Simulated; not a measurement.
# CoP, PBE: a self-consistent calculation at fixed positions

Program: an electronic-structure code (development build), plane waves with its own PAW datasets. The cell is a crystal's, with a point defect. It was generated, and needn't be a real material.

## Input

Lengths are in Å, energies in eV and positions fractional. Keys for the starting density, mixing and convergence are left out.

```yaml
crystal:
  lattice:
    - [1.430716, 2.636513, -0.02831]
    - [-1.51437, 2.684811, -0.045545]
    - [0.027057, -0.066939, 4.642576]
  atoms:
    - { symbol: Co, position: [0.329009, 0.349157, 0.238719] }
    - { symbol: P, position: [0.650516, 0.671581, 0.760405] }
kpoints:
  mp_grid: { grid: [7, 7, 4], shift: [0.0, 0.5, 0.5] }
magnetization:
  spin_polarized: false
scf:
  occupations: { method: fermi_dirac }
  lower_state_search: "off"
hamiltonian:
  pseudopotentials: { kind: paw }
  xc: pbe
basis:
  ecutwfc: 420
```

## Result

- Free energy: -5879.6436 eV per cell, -2939.8218 eV per atom (its zero depends on the PAW datasets)
- Energy extrapolated to zero smearing: -5879.5708 eV per cell
- Valence electrons: 22
- k-points at the start of the run: 98
- Spin: not polarised

Electrons near each atom are the smooth valence density's integral over a sphere (radii in Å: Co 1.39, P 1.39). The spheres may overlap, only waves up to 11 Å⁻¹ are summed, and the values aren't ionic charges.

| Atom | Electrons |
|---|---|
| Co 1 | 16.02 |
| P 2 | 3.97 |

Long-wave Fourier components of the smooth valence density, as its integral over the cell times exp(-iG·r), in electrons:

| h k l | d, Å | Re | Im |
|---|---|---|---|
| 0 0 1 | 4.641 | 1.27 | -11.6 |
| 1 1 0 | 2.659 | -5.64 | 9.47 |
| 0 1 0 | 2.611 | -7.31 | -8.41 |
| 1 0 0 | 2.541 | -6.04 | -9.18 |
| 1 1 -1 | 2.335 | -10.7 | -3.71 |
| 0 0 2 | 2.321 | -11.3 | -1.45 |
| 0 1 -1 | 2.299 | 8.78 | -6.47 |
| 1 1 1 | 2.280 | 9.75 | 4.98 |
| 0 1 1 | 2.253 | -9.52 | 5.25 |
| 1 0 -1 | 2.233 | 9.26 | -5.25 |
| 1 0 1 | 2.225 | -9.99 | 3.97 |
| 1 1 -2 | 1.773 | 2.65 | -8.19 |
| 0 1 -2 | 1.755 | 5.91 | 6.15 |
| 1 1 2 | 1.724 | 4.68 | -6.98 |

This state isn't known to be the ground state.
